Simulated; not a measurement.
# Ni2Ag4O4, PBE +U: a self-consistent calculation at fixed positions

Program: an electronic-structure code (development build), plane waves with its own PAW datasets. The cell matches entry 1509683 of the Crystallography Open Database, at 1.037 times its volume per atom.

## Input

Lengths are in Å, energies in eV and positions fractional. Keys for the starting density, mixing and convergence are left out.

```yaml
crystal:
  lattice:
    - [0.0, 1.70588886, 16.21484075]
    - [2.9546838, 0.0, 0.0]
    - [0.0, -1.70588886, 8.10742037]
  atoms:
    - { symbol: Ni, position: [0.0, 0.0, 0.0], spin: 2.0 }
    - { symbol: Ni, position: [0.5, 0.5, 0.0], spin: -2.0 }
    - { symbol: Ag, position: [0.21395, 0.0, 0.21395] }
    - { symbol: Ag, position: [0.71395, 0.5, 0.21395] }
    - { symbol: Ag, position: [0.28605, 0.5, 0.78605] }
    - { symbol: Ag, position: [0.78605, 0.0, 0.78605] }
    - { symbol: O, position: [0.37589, 0.0, 0.37589] }
    - { symbol: O, position: [0.87589, 0.5, 0.37589] }
    - { symbol: O, position: [0.12411, 0.5, 0.62411] }
    - { symbol: O, position: [0.62411, 0.0, 0.62411] }
kpoints:
  mp_grid: { grid: [4, 6, 7], shift: [0.0, 0.0, 0.5] }
magnetization:
  spin_polarized: true
scf:
  occupations: { method: fermi_dirac, width: 0.0111 }
hamiltonian:
  pseudopotentials: { kind: paw }
  xc: pbe
  hubbard:
    projectors: all-electron-ortho-atomic
    sites: [{ species: Ni, l: d, u_eff: 4.06 }]
total_charge: 1
basis:
  ecutwfc: 420
```

## Result

- Free energy: -44316.1277 eV per cell, -4431.6128 eV per atom (its zero depends on the PAW datasets)
- Energy extrapolated to zero smearing: -44316.1268 eV per cell
- Valence electrons: 135
- k-points at the start of the run: 60
- Spin: collinear
- Total spin moment of the cell: about 0.0 μB

Electrons near each atom are the smooth valence density's integral over a sphere (radii in Å: Ni 1.38, Ag 1.40, O 0.95). The spheres may overlap, only waves up to 11 Å⁻¹ are summed, and the values aren't ionic charges. The spin moments are the program's own, from other spheres that don't overlap.

| Atom | Electrons | Spin moment, μB |
|---|---|---|
| Ni 1 | 18.03 | 1.14 |
| Ni 2 | 18.03 | -1.14 |
| Ag 3 | 17.89 | -0.02 |
| Ag 4 | 17.89 | 0.02 |
| Ag 5 | 17.89 | 0.02 |
| Ag 6 | 17.89 | -0.02 |
| O 7 | 5.54 | 0.06 |
| O 8 | 5.54 | -0.06 |
| O 9 | 5.54 | -0.06 |
| O 10 | 5.54 | 0.06 |

Long-wave Fourier components of the smooth valence density, as its integral over the cell times exp(-iG·r), in electrons:

| h k l | d, Å | Re | Im |
|---|---|---|---|
| 2 0 1 | 8.107 | 5.51 | 0.00 |
| 4 0 2 | 4.054 | 17.1 | 0.00 |
| 6 0 3 | 2.703 | 54.6 | 0.00 |
| 0 0 1 | 2.545 | 23.5 | 0.00 |
| 1 1 0 | 2.545 | 23.5 | 0.00 |
| 1 -1 0 | 2.545 | 23.5 | 0.00 |
| 2 0 0 | 2.504 | -14.4 | 0.00 |
| 1 1 1 | 2.504 | -14.4 | 0.00 |
| 1 -1 1 | 2.504 | -14.4 | 0.00 |
| 2 0 2 | 2.358 | 34.2 | 0.00 |
| 3 1 1 | 2.358 | 34.2 | 0.00 |
| 3 -1 1 | 2.358 | 34.2 | 0.00 |
| 4 0 1 | 2.265 | 68.4 | 0.00 |
| 3 1 2 | 2.265 | 68.4 | 0.00 |

This state isn't known to be the ground state.
